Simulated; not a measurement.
# Te2Dy6Fe, PBE +U: a self-consistent calculation at fixed positions

Program: an electronic-structure code (development build), plane waves with its own PAW datasets. The cell matches entry 1525680 of the Crystallography Open Database, at 1.004 times its volume per atom.

## Input

Lengths are in Å, energies in eV and positions fractional. Keys for the starting density, mixing and convergence are left out.

```yaml
crystal:
  lattice:
    - [8.246298, 0.0, 0.0]
    - [-4.123149, 7.141508, 0.0]
    - [0.0, 0.0, 4.015715]
  atoms:
    - { symbol: Te, position: [0.3333, 0.6667, 0.0] }
    - { symbol: Te, position: [0.6667, 0.3333, 0.0] }
    - { symbol: Dy, position: [0.6011, 0.0, 0.5] }
    - { symbol: Dy, position: [0.3989, 0.3989, 0.5] }
    - { symbol: Dy, position: [0.0, 0.6011, 0.5] }
    - { symbol: Fe, position: [0.0, 0.0, 0.5] }
    - { symbol: Dy, position: [0.2385, 0.0, 0.0] }
    - { symbol: Dy, position: [0.7615, 0.7615, 0.0] }
    - { symbol: Dy, position: [0.0, 0.2385, 0.0] }
kpoints:
  mp_grid: { grid: [3, 3, 5], shift: [0.0, 0.0, 0.0] }
magnetization:
  spin_polarized: false
scf:
  occupations: { method: fermi_dirac }
hamiltonian:
  pseudopotentials: { kind: paw }
  xc: pbe
  hubbard:
    projectors: all-electron-ortho-atomic
    sites:
      - { species: Dy, l: f, u: 6.17, j: 0.95 }
      - { species: Fe, l: d, u: 2.64, j: 0.95 }
basis:
  ecutwfc: 420
```

## Result

- Free energy: -82042.4809 eV per cell, -9115.8312 eV per atom (its zero depends on the PAW datasets)
- Energy extrapolated to zero smearing: -82042.2145 eV per cell
- Valence electrons: 168
- k-points at the start of the run: 23 (the crystal's symmetry wasn't imposed)
- Spin: not polarised

Electrons near each atom are the smooth valence density's integral over a sphere (radii in Å: Te 1.40, Dy 1.40, Fe 1.40). The spheres may overlap, only waves up to 11 Å⁻¹ are summed, and the values aren't ionic charges.

| Atom | Electrons |
|---|---|
| Te 1 | 14.29 |
| Te 2 | 14.29 |
| Dy 3 | 17.95 |
| Dy 4 | 17.97 |
| Dy 5 | 17.95 |
| Fe 6 | 15.65 |
| Dy 7 | 18.00 |
| Dy 8 | 17.99 |
| Dy 9 | 18.00 |

Eigenvalues of the Hubbard occupation matrices (for one spin):

- Dy 3 4f: 0.00 0.00 0.91 0.99 0.99 1.00 1.00
- Dy 4 4f: 0.00 0.00 0.94 0.99 0.99 0.99 1.00
- Dy 5 4f: 0.00 0.00 0.91 0.99 0.99 1.00 1.00
- Fe 6 3d: 0.63 0.67 0.67 0.77 0.78
- Dy 7 4f: 0.00 0.01 0.85 0.99 0.99 1.00 1.00
- Dy 8 4f: 0.00 0.00 0.84 0.99 1.00 1.00 1.00
- Dy 9 4f: 0.00 0.01 0.85 0.99 0.99 1.00 1.00

Long-wave Fourier components of the smooth valence density, as its integral over the cell times exp(-iG·r), in electrons:

| h k l | d, Å | Re | Im |
|---|---|---|---|
| 0 1 0 | 7.141 | 10.5 | 0.00 |
| 1 0 0 | 7.141 | 10.5 | 0.00 |
| 1 -1 0 | 7.141 | 10.5 | 0.00 |
| 1 1 0 | 4.123 | 4.06 | 4.49 |
| 1 -2 0 | 4.123 | 4.05 | 4.49 |
| 2 -1 0 | 4.123 | 4.05 | -4.49 |
| 0 0 1 | 4.016 | 9.86 | 0.00 |
| 0 2 0 | 3.571 | 10.4 | 0.01 |
| 2 0 0 | 3.571 | 10.4 | 0.01 |
| 2 -2 0 | 3.571 | 10.4 | 0.00 |
| 0 1 1 | 3.500 | 1.45 | 0.01 |
| 0 1 -1 | 3.500 | 1.43 | -0.01 |
| 1 0 1 | 3.500 | 1.43 | -0.01 |
| 1 0 -1 | 3.500 | 1.45 | 0.01 |

A later search on this cell and these settings reached a state 10.0 meV per atom lower, so the state above isn't the ground state.
